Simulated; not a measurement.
# Ag2Pb2As2Se6, r2SCAN: a self-consistent calculation at fixed positions

Program: an electronic-structure code (development build), plane waves with its own PAW datasets. The cell is a known structure type with other elements put in, at an estimated volume. It was generated, and needn't be a real material.

## Input

Lengths are in Å, energies in eV and positions fractional. Keys for the starting density, mixing and convergence are left out.

```yaml
crystal:
  lattice:
    - [-8.030073, 0.0, 0.0]
    - [-1.466568, -5.860022, 3.122267]
    - [-1.466568, 5.860022, 3.122267]
  atoms:
    - { symbol: Ag, position: [0.75, 0.9779, 0.0221] }
    - { symbol: Ag, position: [0.25, 0.0221, 0.9779] }
    - { symbol: Pb, position: [0.2109, 0.7083, 0.3415] }
    - { symbol: Pb, position: [0.7109, 0.3415, 0.7083] }
    - { symbol: As, position: [0.7126, 0.6672, 0.3718] }
    - { symbol: As, position: [0.2126, 0.3718, 0.6672] }
    - { symbol: Se, position: [0.5786, 0.4229, 0.4407] }
    - { symbol: Se, position: [0.0786, 0.4407, 0.4229] }
    - { symbol: Se, position: [0.0172, 0.1856, 0.7538] }
    - { symbol: Se, position: [0.5172, 0.7538, 0.1856] }
    - { symbol: Se, position: [0.5631, 0.0225, 0.7669] }
    - { symbol: Se, position: [0.0631, 0.7669, 0.0225] }
kpoints:
  mp_grid: { grid: [3, 3, 3], shift: [0.0, 0.0, 0.0] }
magnetization:
  spin_polarized: false
scf:
  occupations: { method: fermi_dirac, width: 0.0251 }
  lower_state_search: "off"
hamiltonian:
  pseudopotentials: { kind: paw }
  xc: r2scan
basis:
  ecutwfc: 500
```

## Result

- Free energy: -81647.7398 eV per cell, -6803.9783 eV per atom (its zero depends on the PAW datasets)
- Energy extrapolated to zero smearing: -81647.7398 eV per cell
- Valence electrons: 192
- k-points at the start of the run: 10
- Spin: not polarised

Electrons near each atom are the smooth valence density's integral over a sphere (radii in Å: Ag 1.40, Pb 1.40, As 1.40, Se 1.40). The spheres may overlap, only waves up to 11 Å⁻¹ are summed, and the values aren't ionic charges.

| Atom | Electrons |
|---|---|
| Ag 1 | 18.01 |
| Ag 2 | 18.01 |
| Pb 3 | 12.13 |
| Pb 4 | 12.13 |
| As 5 | 14.12 |
| As 6 | 14.12 |
| Se 7 | 15.22 |
| Se 8 | 15.22 |
| Se 9 | 15.18 |
| Se 10 | 15.18 |
| Se 11 | 15.15 |
| Se 12 | 15.15 |

Long-wave Fourier components of the smooth valence density, as its integral over the cell times exp(-iG·r), in electrons:

| h k l | d, Å | Re | Im |
|---|---|---|---|
| 0 1 -1 | 5.860 | 11.1 | 0.00 |
| 0 0 1 | 5.511 | 4.24 | 4.76 |
| 0 1 0 | 5.511 | 4.24 | 4.76 |
| 1 0 1 | 5.495 | 7.79 | 6.87 |
| 1 1 0 | 5.495 | -7.79 | -6.87 |
| 1 1 -1 | 4.562 | 7.10 | 12.6 |
| 1 -1 1 | 4.562 | -7.10 | -12.6 |
| 1 0 -1 | 3.764 | 3.86 | -13.2 |
| 1 -1 0 | 3.764 | -3.86 | 13.2 |
| 2 0 1 | 3.748 | -7.65 | 17.6 |
| 2 1 0 | 3.748 | -7.65 | 17.6 |
| 2 0 0 | 3.634 | -9.75 | -61.1 |
| 0 1 -2 | 3.312 | 11.9 | 27.5 |
| 0 2 -1 | 3.312 | 11.9 | -27.5 |

This state isn't known to be the ground state.
